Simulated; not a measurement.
# TiSi2NEr3In, PBE: a self-consistent calculation at fixed positions

Program: an electronic-structure code (development build), plane waves with its own PAW datasets. The cell is a stack of two films. It was generated, and needn't be a real material.

## Input

Lengths are in Å, energies in eV and positions fractional. Keys for the starting density, mixing and convergence are left out.

```yaml
crystal:
  lattice:
    - [4.591661, -0.005986, -0.02647]
    - [-0.006445, 4.892837, 0.004989]
    - [-0.045225, 0.007917, 7.73021]
  atoms:
    - { symbol: Ti, position: [0.507028, 0.889162, 0.136526] }
    - { symbol: Si, position: [0.972654, 0.607189, 0.235753] }
    - { symbol: Si, position: [0.022465, 0.206683, 0.018861] }
    - { symbol: "N", position: [0.549659, 0.964851, 0.45181] }
    - { symbol: Er, position: [0.553116, 0.031674, 0.781266] }
    - { symbol: Er, position: [0.08018, 0.018046, 0.458635] }
    - { symbol: Er, position: [0.5403, 0.52932, 0.489297] }
    - { symbol: In, position: [0.137359, 0.523651, 0.789288] }
kpoints:
  mp_grid: { grid: [4, 4, 3], shift: [0.0, 0.0, 0.0] }
magnetization:
  spin_polarized: false
scf:
  occupations: { method: fermi_dirac, width: 0.0162 }
  lower_state_search: "off"
hamiltonian:
  pseudopotentials: { kind: paw }
  xc: pbe
basis:
  ecutwfc: 420
```

## Result

- Free energy: -46012.0820 eV per cell, -5751.5102 eV per atom (its zero depends on the PAW datasets)
- Energy extrapolated to zero smearing: -46012.0429 eV per cell
- Valence electrons: 104
- k-points at the start of the run: 26
- Spin: not polarised

Electrons near each atom are the smooth valence density's integral over a sphere (radii in Å: Ti 1.40, Si 1.40, N 1.02, Er 1.40, In 1.40). The spheres may overlap, only waves up to 11 Å⁻¹ are summed, and the values aren't ionic charges.

| Atom | Electrons |
|---|---|
| Ti 1 | 10.63 |
| Si 2 | 3.26 |
| Si 3 | 3.25 |
| N 4 | 4.83 |
| Er 5 | 20.11 |
| Er 6 | 20.23 |
| Er 7 | 20.22 |
| In 8 | 11.64 |

Long-wave Fourier components of the smooth valence density, as its integral over the cell times exp(-iG·r), in electrons:

| h k l | d, Å | Re | Im |
|---|---|---|---|
| 0 0 1 | 7.730 | -26.9 | 11.4 |
| 0 1 0 | 4.893 | 18.3 | 5.57 |
| 1 0 0 | 4.591 | -20.9 | -4.15 |
| 0 1 1 | 4.138 | 9.81 | -1.41 |
| 0 1 -1 | 4.130 | -4.99 | -0.03 |
| 1 0 -1 | 3.968 | -0.14 | 8.85 |
| 1 0 1 | 3.928 | 1.08 | -5.06 |
| 0 0 2 | 3.865 | 9.71 | 14.4 |
| 1 -1 0 | 3.353 | -1.16 | 7.84 |
| 1 1 0 | 3.344 | -2.04 | -5.81 |
| 1 -1 -1 | 3.087 | -27.6 | 29.4 |
| 1 1 -1 | 3.077 | -9.64 | 27.3 |
| 1 -1 1 | 3.065 | -37.2 | -8.32 |
| 1 1 1 | 3.061 | -47.9 | -0.68 |

This state isn't known to be the ground state.
